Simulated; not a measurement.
# Bi2K2F12I, PBE: a self-consistent calculation at fixed positions

Program: an electronic-structure code (development build), plane waves with its own PAW datasets. The cell is a crystal's, with a point defect. It was generated, and needn't be a real material.

## Input

Lengths are in Å, energies in eV and positions fractional. Keys for the starting density, mixing and convergence are left out.

```yaml
crystal:
  lattice:
    - [5.550203, -0.007193, 0.010132]
    - [-0.007193, 5.483762, 0.00061]
    - [0.019441, 0.001171, 10.586349]
  atoms:
    - { symbol: Bi, position: [0.987255, 0.995621, 0.24357] }
    - { symbol: Bi, position: [0.999101, 0.990739, 0.744303] }
    - { symbol: K, position: [0.521082, 0.513437, 0.002584] }
    - { symbol: K, position: [0.494014, 0.518305, 0.503662] }
    - { symbol: F, position: [0.290058, 0.705513, 0.252129] }
    - { symbol: F, position: [0.723689, 0.722163, 0.75457] }
    - { symbol: F, position: [0.734969, 0.301767, 0.249961] }
    - { symbol: F, position: [0.290335, 0.295075, 0.752625] }
    - { symbol: F, position: [0.29347, 0.11693, 0.109504] }
    - { symbol: F, position: [0.137734, 0.711052, 0.889587] }
    - { symbol: F, position: [0.724014, 0.858131, 0.107683] }
    - { symbol: F, position: [0.857411, 0.268878, 0.887655] }
    - { symbol: F, position: [0.701096, 0.13907, 0.609052] }
    - { symbol: F, position: [0.892855, 0.724541, 0.382749] }
    - { symbol: F, position: [0.298414, 0.868599, 0.60423] }
    - { symbol: F, position: [0.118116, 0.287301, 0.389415] }
    - { symbol: I, position: [0.496298, 0.041199, 0.778847] }
kpoints:
  mp_grid: { grid: [3, 4, 2], shift: [0.0, 0.5, 0.0] }
magnetization:
  spin_polarized: false
scf:
  occupations: { method: cold, width: 0.0114 }
  lower_state_search: "off"
hamiltonian:
  pseudopotentials: { kind: paw }
  xc: pbe
basis:
  ecutwfc: 420
```

## Result

- Free energy: -45076.8775 eV per cell, -2651.5810 eV per atom (its zero depends on the PAW datasets)
- Energy extrapolated to zero smearing: -45076.8773 eV per cell
- Valence electrons: 149
- k-points at the start of the run: 12
- Spin: not polarised

Electrons near each atom are the smooth valence density's integral over a sphere (radii in Å: Bi 1.40, K 1.40, F 0.96, I 1.40). The spheres may overlap, only waves up to 11 Å⁻¹ are summed, and the values aren't ionic charges.

| Atom | Electrons |
|---|---|
| Bi 1 | 12.48 |
| Bi 2 | 12.77 |
| K 3 | 7.84 |
| K 4 | 7.83 |
| F 5 | 6.57 |
| F 6 | 6.71 |
| F 7 | 6.59 |
| F 8 | 6.80 |
| F 9 | 6.58 |
| F 10 | 6.64 |
| F 11 | 6.63 |
| F 12 | 6.65 |
| F 13 | 6.67 |
| F 14 | 6.62 |
| F 15 | 6.67 |
| F 16 | 6.58 |
| I 17 | 15.41 |

Long-wave Fourier components of the smooth valence density, as its integral over the cell times exp(-iG·r), in electrons:

| h k l | d, Å | Re | Im |
|---|---|---|---|
| 0 0 1 | 10.586 | 3.30 | 15.2 |
| 1 0 0 | 5.550 | 1.81 | 1.49 |
| 0 1 0 | 5.484 | 28.2 | -0.35 |
| 0 0 2 | 5.293 | -37.8 | 3.87 |
| 1 0 1 | 4.923 | -1.71 | -13.1 |
| 1 0 -1 | 4.908 | -3.32 | 17.2 |
| 0 1 1 | 4.870 | 6.49 | 13.4 |
| 0 1 -1 | 4.869 | -1.24 | -13.7 |
| 1 -1 0 | 3.906 | 11.9 | -2.64 |
| 1 1 0 | 3.896 | 15.2 | 3.22 |
| 1 0 2 | 3.837 | -13.7 | 16.9 |
| 1 0 -2 | 3.824 | -14.7 | -18.7 |
| 0 1 2 | 3.809 | -31.2 | -14.6 |
| 0 1 -2 | 3.808 | -33.8 | 20.6 |

This state isn't known to be the ground state.
